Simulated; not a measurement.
# Mg8F15, r2SCAN: a self-consistent calculation at fixed positions

Program: an electronic-structure code (development build), plane waves with its own PAW datasets. The cell is a crystal's, with a point defect. It was generated, and needn't be a real material.

## Input

Lengths are in Å, energies in eV and positions fractional. Keys for the starting density, mixing and convergence are left out.

```yaml
crystal:
  lattice:
    - [4.66701408, 4.66701408, 0.0]
    - [-4.66701408, 4.66701408, 0.0]
    - [0.0, 0.0, 6.16045858]
  atoms:
    - { symbol: Mg, position: [0.0, 0.010600981, 0.01352166], spin: 0.3333 }
    - { symbol: Mg, position: [0.0, 0.010600981, 0.48647834], spin: 0.3333 }
    - { symbol: Mg, position: [0.5, 0.5, 0.0] }
    - { symbol: Mg, position: [0.5, 0.5, 0.5] }
    - { symbol: Mg, position: [0.5, 0.0, 0.25] }
    - { symbol: Mg, position: [0.5, 0.0, 0.75] }
    - { symbol: Mg, position: [0.0, 0.5, 0.25] }
    - { symbol: Mg, position: [0.0, 0.483517679, 0.75], spin: 0.3333 }
    - { symbol: F, position: [0.304, 0.0, 0.0] }
    - { symbol: F, position: [0.304, 0.0, 0.5] }
    - { symbol: F, position: [0.804, 0.5, 0.0] }
    - { symbol: F, position: [0.804, 0.5, 0.5] }
    - { symbol: F, position: [0.696, 0.0, 0.0] }
    - { symbol: F, position: [0.696, 0.0, 0.5] }
    - { symbol: F, position: [0.196, 0.5, 0.0] }
    - { symbol: F, position: [0.196, 0.5, 0.5] }
    - { symbol: F, position: [0.5, 0.696, 0.25] }
    - { symbol: F, position: [0.5, 0.696, 0.75] }
    - { symbol: F, position: [0.0, 0.196, 0.25] }
    - { symbol: F, position: [0.0, 0.196, 0.75] }
    - { symbol: F, position: [0.5, 0.304, 0.25] }
    - { symbol: F, position: [0.5, 0.304, 0.75] }
    - { symbol: F, position: [0.0, 0.804, 0.25] }
kpoints:
  mp_grid: { grid: [3, 3, 3], shift: [0.5, 0.5, 0.5] }
magnetization:
  spin_polarized: true
scf:
  occupations: { method: fermi_dirac }
hamiltonian:
  pseudopotentials: { kind: paw }
  xc: r2scan
basis:
  ecutwfc: 500
```

## Result

- Free energy: -27598.5809 eV per cell, -1199.9383 eV per atom (its zero depends on the PAW datasets)
- Energy extrapolated to zero smearing: -27598.5795 eV per cell
- Valence electrons: 185
- k-points at the start of the run: 8
- Spin: collinear
- Total spin moment of the cell: about -1.0 μB

Electrons near each atom are the smooth valence density's integral over a sphere (radii in Å: Mg 1.40, F 0.96). The spheres may overlap, only waves up to 11 Å⁻¹ are summed, and the values aren't ionic charges. The spin moments are the program's own, from other spheres that don't overlap.

| Atom | Electrons | Spin moment, μB |
|---|---|---|
| Mg 1 | 9.69 | -0.01 |
| Mg 2 | 9.69 | -0.01 |
| Mg 3 | 9.72 | 0.00 |
| Mg 4 | 9.72 | 0.00 |
| Mg 5 | 9.73 | 0.00 |
| Mg 6 | 9.72 | 0.00 |
| Mg 7 | 9.72 | 0.00 |
| Mg 8 | 9.68 | -0.01 |
| F 9 | 6.80 | -0.01 |
| F 10 | 6.80 | -0.01 |
| F 11 | 6.80 | -0.01 |
| F 12 | 6.80 | -0.01 |
| F 13 | 6.80 | -0.01 |
| F 14 | 6.80 | -0.01 |
| F 15 | 6.80 | -0.01 |
| F 16 | 6.80 | -0.01 |
| F 17 | 6.80 | 0.00 |
| F 18 | 6.80 | -0.01 |
| F 19 | 6.83 | 0.00 |
| F 20 | 6.81 | -0.02 |
| F 21 | 6.80 | 0.00 |
| F 22 | 6.80 | 0.00 |
| F 23 | 6.80 | -0.01 |

Long-wave Fourier components of the smooth valence density, as its integral over the cell times exp(-iG·r), in electrons:

| h k l | d, Å | Re | Im |
|---|---|---|---|
| 0 1 0 | 6.600 | -2.20 | -8.28 |
| 1 0 0 | 6.600 | -6.67 | 0.00 |
| 0 0 1 | 6.160 | 0.00 | -8.04 |
| 1 1 0 | 4.667 | -2.09 | -7.84 |
| 1 -1 0 | 4.667 | -2.09 | 7.84 |
| 0 1 1 | 4.503 | 6.65 | -3.41 |
| 0 1 -1 | 4.503 | -6.65 | 3.41 |
| 1 0 1 | 4.503 | 0.00 | -7.63 |
| 1 0 -1 | 4.503 | 0.00 | 7.63 |
| 1 1 1 | 3.720 | 6.32 | -3.23 |
| 1 1 -1 | 3.720 | -6.32 | 3.23 |
| 1 -1 1 | 3.720 | -6.32 | -3.23 |
| 1 -1 -1 | 3.720 | 6.32 | 3.23 |
| 0 2 0 | 3.300 | 72.9 | -3.99 |

This state isn't known to be the ground state.
